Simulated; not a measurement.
# Cu2Ga2I4, HSE06: a self-consistent calculation at fixed positions

Program: an electronic-structure code (development build), plane waves with its own PAW datasets. The cell is a known structure type with other elements put in, then strained and with its atoms displaced. It was generated, and needn't be a real material.

## Input

Lengths are in Å, energies in eV and positions fractional. Keys for the starting density, mixing and convergence are left out.

```yaml
crystal:
  lattice:
    - [-0.022352, 6.20438, 0.095051]
    - [6.328393, -0.022352, -0.053489]
    - [3.2054, 2.997935, -6.039647]
  atoms:
    - { symbol: Cu, position: [0.017275, 0.016334, 0.986838] }
    - { symbol: Cu, position: [0.766727, 0.250753, 0.486115] }
    - { symbol: Ga, position: [0.506079, 0.512259, 0.001857] }
    - { symbol: Ga, position: [0.256834, 0.770516, 0.475503] }
    - { symbol: I, position: [0.387008, 0.417556, 0.740084] }
    - { symbol: I, position: [0.588801, 0.129884, 0.260168] }
    - { symbol: I, position: [0.896301, 0.861092, 0.737134] }
    - { symbol: I, position: [0.150769, 0.638479, 0.265522] }
kpoints:
  mp_grid: { grid: [2, 2, 2], shift: [0, 0, 0] }
magnetization:
  spin_polarized: false
scf:
  occupations: { method: fermi_dirac, width: 0.015 }
hamiltonian:
  pseudopotentials: { kind: paw }
  xc: hse06
total_charge: -1
basis:
  ecutwfc: 420
```

## Result

The hybrid ran on the mesh above. Its free energy and density were then corrected to a 3×3×3 mesh, by adding the change that a PBE run showed between the two meshes.

- Free energy: -50872.0908 eV per cell, -6359.0114 eV per atom (its zero depends on the PAW datasets)
- Valence electrons: 133
- k-points at the start of the run: 8
- Spin: not polarised

Electrons near each atom are the smooth valence density's integral over a sphere (radii in Å: Cu 1.40, Ga 1.40, I 1.40). The spheres may overlap, only waves up to 11 Å⁻¹ are summed, and the values aren't ionic charges.

| Atom | Electrons |
|---|---|
| Cu 1 | 18.22 |
| Cu 2 | 18.30 |
| Ga 3 | 12.20 |
| Ga 4 | 12.50 |
| I 5 | 15.21 |
| I 6 | 15.29 |
| I 7 | 15.24 |
| I 8 | 15.27 |

Long-wave Fourier components of the smooth valence density, as its integral over the cell times exp(-iG·r), in electrons:

| h k l | d, Å | Re | Im |
|---|---|---|---|
| 0 0 1 | 6.058 | -4.32 | -1.95 |
| 0 1 1 | 5.648 | 1.78 | 1.93 |
| 1 0 0 | 5.590 | 3.96 | -0.24 |
| 0 1 0 | 5.570 | 4.64 | -2.61 |
| 1 0 1 | 5.454 | 0.83 | -1.16 |
| 1 -1 0 | 4.444 | 0.00 | -1.61 |
| 1 1 1 | 4.414 | -0.64 | -2.42 |
| 1 -1 -1 | 3.643 | 53.0 | -50.0 |
| 1 1 0 | 3.585 | 55.5 | 37.2 |
| 1 1 2 | 3.551 | 45.4 | -44.2 |
| 1 -1 1 | 3.527 | 49.0 | 48.5 |
| 1 0 -1 | 3.433 | 6.69 | -11.2 |
| 0 1 2 | 3.431 | 8.69 | -7.26 |
| 0 1 -1 | 3.378 | 6.98 | 6.09 |

This state isn't known to be the ground state.
